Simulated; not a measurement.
# Sm2N2, PBE: a self-consistent calculation at fixed positions

Program: an electronic-structure code (development build), plane waves with its own PAW datasets. The cell is a known structure type with other elements put in, at an estimated volume. It was generated, and needn't be a real material.

## Input

Lengths are in Å, energies in eV and positions fractional. Keys for the starting density, mixing and convergence are left out.

```yaml
crystal:
  lattice:
    - [2.44958607, 2.44958607, 0.0]
    - [-2.44958607, 2.44958607, 0.0]
    - [0.0, 0.0, 4.89917215]
  symmetry: { detect: false, time_reversal: true }
  atoms:
    - { symbol: Sm, position: [0.0, 0.0, 0.0], spin: 5.0 }
    - { symbol: Sm, position: [0.5, 0.5, 0.5], spin: 5.0 }
    - { symbol: "N", position: [0.0, 0.0, 0.5] }
    - { symbol: "N", position: [0.5, 0.5, 0.0] }
kpoints:
  mp_grid: { grid: [5, 5, 4], shift: [0.0, 0.0, 0.5] }
magnetization:
  spin_polarized: true
scf:
  occupations: { method: fermi_dirac, width: 0.0345 }
hamiltonian:
  pseudopotentials: { kind: paw }
  xc: pbe
basis:
  ecutwfc: 420
```

## Result

- Free energy: -17261.2690 eV per cell, -4315.3173 eV per atom (its zero depends on the PAW datasets)
- Energy extrapolated to zero smearing: -17261.2496 eV per cell
- Valence electrons: 42
- k-points at the start of the run: 50
- Spin: collinear
- Total spin moment of the cell: about 10.0 μB

Electrons near each atom are the smooth valence density's integral over a sphere (radii in Å: Sm 1.40, N 1.02). The spheres may overlap, only waves up to 11 Å⁻¹ are summed, and the values aren't ionic charges. The spin moments are the program's own, from other spheres that don't overlap.

| Atom | Electrons | Spin moment, μB |
|---|---|---|
| Sm 1 | 13.91 | 5.00 |
| Sm 2 | 13.91 | 5.00 |
| N 3 | 4.83 | -0.33 |
| N 4 | 4.84 | -0.29 |

Long-wave Fourier components of the smooth valence density, as its integral over the cell times exp(-iG·r), in electrons:

| h k l | d, Å | Re | Im |
|---|---|---|---|
| 0 1 1 | 2.829 | 9.73 | 0.00 |
| 0 1 -1 | 2.829 | 9.72 | 0.00 |
| 1 0 1 | 2.829 | 9.73 | 0.00 |
| 1 0 -1 | 2.829 | 9.72 | 0.00 |
| 0 0 2 | 2.450 | 19.6 | 0.00 |
| 1 1 0 | 2.450 | 19.5 | 0.00 |
| 1 -1 0 | 2.450 | 19.5 | 0.00 |
| 1 1 2 | 1.732 | 10.5 | 0.00 |
| 1 1 -2 | 1.732 | 10.5 | 0.00 |
| 1 -1 2 | 1.732 | 10.5 | 0.00 |
| 1 -1 -2 | 1.732 | 10.5 | 0.00 |
| 0 2 0 | 1.732 | 10.5 | 0.00 |
| 2 0 0 | 1.732 | 10.5 | 0.00 |
| 0 0 3 | 1.633 | -0.02 | 0.00 |

This state isn't known to be the ground state. An open f shell has many self-consistent states, and a run often ends in a higher one.
